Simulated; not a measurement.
# Pb6W2, a composed functional: a self-consistent calculation at fixed positions

Program: an electronic-structure code (development build), plane waves with its own PAW datasets. The cell is a known structure type with other elements put in, at an estimated volume. It was generated, and needn't be a real material.

## Input

Lengths are in Å, energies in eV and positions fractional. Keys for the starting density, mixing and convergence are left out.

```yaml
crystal:
  lattice:
    - [7.7673877, 0.0, 0.0]
    - [0.0, 7.7673877, 0.0]
    - [0.0, 0.0, 5.23369372]
  atoms:
    - { symbol: Pb, position: [0.25, 0.25, 0.478] }
    - { symbol: Pb, position: [0.75, 0.75, 0.522] }
    - { symbol: W, position: [0.25, 0.25, 0.9271] }
    - { symbol: W, position: [0.75, 0.75, 0.0729] }
    - { symbol: Pb, position: [0.0, 0.0, 0.0] }
    - { symbol: Pb, position: [0.5, 0.0, 0.0] }
    - { symbol: Pb, position: [0.5, 0.5, 0.0] }
    - { symbol: Pb, position: [0.0, 0.5, 0.0] }
kpoints:
  mp_grid: { grid: [3, 3, 4], shift: [0.0, 0.0, 0.5] }
magnetization:
  spin_polarized: false
scf:
  occupations: { method: fermi_dirac, width: 0.0403 }
  lower_state_search: "off"
hamiltonian:
  pseudopotentials: { kind: paw }
  xc: { exchange: r2scan, correlation: pbe }
basis:
  ecutwfc: 500
```

## Result

- Free energy: -92297.2463 eV per cell, -11537.1558 eV per atom (its zero depends on the PAW datasets)
- Energy extrapolated to zero smearing: -92297.2461 eV per cell
- Valence electrons: 112
- k-points at the start of the run: 6
- Spin: not polarised

Electrons near each atom are the smooth valence density's integral over a sphere (radii in Å: Pb 1.40, W 1.40). The spheres may overlap, only waves up to 11 Å⁻¹ are summed, and the values aren't ionic charges.

| Atom | Electrons |
|---|---|
| Pb 1 | 12.26 |
| Pb 2 | 12.26 |
| W 3 | 12.59 |
| W 4 | 12.59 |
| Pb 5 | 12.01 |
| Pb 6 | 12.01 |
| Pb 7 | 12.01 |
| Pb 8 | 12.01 |

Long-wave Fourier components of the smooth valence density, as its integral over the cell times exp(-iG·r), in electrons:

| h k l | d, Å | Re | Im |
|---|---|---|---|
| 1 1 0 | 5.492 | -45.7 | 0.00 |
| 1 -1 0 | 5.492 | 45.7 | 0.00 |
| 0 0 1 | 5.234 | 42.5 | 0.00 |
| 0 1 1 | 4.340 | 6.40 | 0.00 |
| 0 1 -1 | 4.340 | -6.40 | 0.00 |
| 1 0 1 | 4.340 | 6.40 | 0.00 |
| 1 0 -1 | 4.340 | -6.40 | 0.00 |
| 0 2 0 | 3.884 | -0.37 | 0.00 |
| 2 0 0 | 3.884 | -0.37 | 0.00 |
| 1 1 1 | 3.789 | 1.47 | 0.00 |
| 1 1 -1 | 3.789 | 1.47 | 0.00 |
| 1 -1 1 | 3.789 | -1.47 | 0.00 |
| 1 -1 -1 | 3.789 | -1.47 | 0.00 |
| 0 2 1 | 3.119 | 32.8 | 0.00 |

This state isn't known to be the ground state.
